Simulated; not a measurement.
# PtLa, r2SCAN: a self-consistent calculation at fixed positions

Program: an electronic-structure code (development build), plane waves with its own PAW datasets. The cell is a known structure type with other elements put in, at an estimated volume. It was generated, and needn't be a real material.

## Input

Lengths are in Å, energies in eV and positions fractional. Keys for the starting density, mixing and convergence are left out.

```yaml
crystal:
  lattice:
    - [3.578071, 0.0, 0.0]
    - [0.0, 3.578071, 0.0]
    - [0.0, 0.0, 3.578071]
  atoms:
    - { symbol: Pt, position: [0.0, 0.0, 0.0] }
    - { symbol: La, position: [0.5, 0.5, 0.5] }
kpoints:
  mp_grid: { grid: [5, 5, 5], shift: [0.0, 0.0, 0.0] }
magnetization:
  spin_polarized: false
scf:
  occupations: { method: fermi_dirac, width: 0.0757 }
  lower_state_search: "off"
hamiltonian:
  pseudopotentials: { kind: paw }
  xc: r2scan
basis:
  ecutwfc: 500
```

## Result

- Free energy: -18803.6342 eV per cell, -9401.8171 eV per atom (its zero depends on the PAW datasets)
- Energy extrapolated to zero smearing: -18803.6130 eV per cell
- Valence electrons: 29
- k-points at the start of the run: 10
- Spin: not polarised

Electrons near each atom are the smooth valence density's integral over a sphere (radii in Å: Pt 1.40, La 1.40). The spheres may overlap, only waves up to 11 Å⁻¹ are summed, and the values aren't ionic charges.

| Atom | Electrons |
|---|---|
| Pt 1 | 17.09 |
| La 2 | 8.30 |

Long-wave Fourier components of the smooth valence density, as the integral over the cell of the density times exp(-iG·r), in electrons:

| h k l | d, Å | Re | Im |
|---|---|---|---|
| 0 0 1 | 3.578 | 7.44 | 0.00 |
| 0 1 0 | 3.578 | 7.44 | 0.00 |
| 1 0 0 | 3.578 | 7.44 | 0.00 |
| 0 1 1 | 2.530 | 11.9 | 0.00 |
| 0 1 -1 | 2.530 | 11.9 | 0.00 |
| 1 0 1 | 2.530 | 11.9 | 0.00 |
| 1 0 -1 | 2.530 | 11.9 | 0.00 |
| 1 1 0 | 2.530 | 11.9 | 0.00 |
| 1 -1 0 | 2.530 | 11.9 | 0.00 |
| 1 1 1 | 2.066 | 5.04 | 0.00 |
| 1 1 -1 | 2.066 | 5.04 | 0.00 |
| 1 -1 1 | 2.066 | 5.04 | 0.00 |
| 1 -1 -1 | 2.066 | 5.04 | 0.00 |
| 0 0 2 | 1.789 | 5.89 | 0.00 |

This state isn't known to be the ground state.
